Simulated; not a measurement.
# SrFeO2, r2SCAN0: a self-consistent calculation at fixed positions

Program: an electronic-structure code (development build), plane waves with its own PAW datasets. The cell is a known structure type with other elements put in, then strained and with its atoms displaced. It was generated, and needn't be a real material.

## Input

Lengths are in Å, energies in eV and positions fractional. Keys for the starting density, mixing and convergence are left out.

```yaml
crystal:
  lattice:
    - [4.081833, -0.001241, -0.012381]
    - [-0.001241, 4.0498, 0.002712]
    - [-0.010674, 0.002338, 3.500845]
  atoms:
    - { symbol: Sr, position: [0.492796, 0.478596, 0.485158] }
    - { symbol: Fe, position: [0.984753, 0.014561, 0.037559], spin: 4.0 }
    - { symbol: O, position: [0.495851, 0.997009, 0.984733] }
    - { symbol: O, position: [0.014616, 0.521614, 0.965572] }
kpoints:
  mp_grid: { grid: [5, 5, 5], shift: [0, 0, 0] }
magnetization:
  spin_polarized: true
scf:
  occupations: { method: fermi_dirac }
hamiltonian:
  pseudopotentials: { kind: paw }
  xc: r2scan0
basis:
  ecutwfc: 500
```

## Result

- Free energy: -9179.0102 eV per cell, -2294.7526 eV per atom (its zero depends on the PAW datasets)
- Energy extrapolated to zero smearing: -9179.0102 eV per cell
- Valence electrons: 38
- k-points at the start of the run: 63
- Spin: collinear
- Total spin moment of the cell: about 4.0 μB

Electrons near each atom are the smooth valence density's integral over a sphere (radii in Å: Sr 1.40, Fe 1.40, O 0.95). The spheres may overlap, only waves up to 11 Å⁻¹ are summed, and the values aren't ionic charges. The spin moments are the program's own, from other spheres that don't overlap.

| Atom | Electrons | Spin moment, μB |
|---|---|---|
| Sr 1 | 8.06 | -0.01 |
| Fe 2 | 15.43 | 3.50 |
| O 3 | 5.73 | 0.14 |
| O 4 | 5.72 | 0.14 |

Long-wave Fourier components of the smooth valence density, as the integral over the cell of the density times exp(-iG·r), in electrons:

| h k l | d, Å | Re | Im |
|---|---|---|---|
| 1 0 0 | 4.082 | 6.55 | 0.33 |
| 0 1 0 | 4.050 | 6.67 | -1.19 |
| 0 0 1 | 3.501 | 16.2 | -1.77 |
| 1 -1 0 | 2.876 | 6.32 | 1.44 |
| 1 1 0 | 2.874 | 6.57 | 1.66 |
| 1 0 -1 | 2.665 | 13.7 | 2.24 |
| 0 1 1 | 2.650 | 13.7 | -2.34 |
| 1 0 1 | 2.649 | 14.2 | -0.90 |
| 0 1 -1 | 2.647 | 14.5 | 2.78 |
| 1 -1 -1 | 2.228 | -1.40 | 5.26 |
| 1 1 -1 | 2.225 | -0.60 | 3.63 |
| 1 1 1 | 2.218 | -0.77 | -3.36 |
| 1 -1 1 | 2.216 | -0.53 | -1.71 |
| 2 0 0 | 2.041 | 17.2 | 1.48 |

This state isn't known to be the ground state. A hybrid can settle in a wrong state on a partly filled d or f shell, so these values are doubtful.
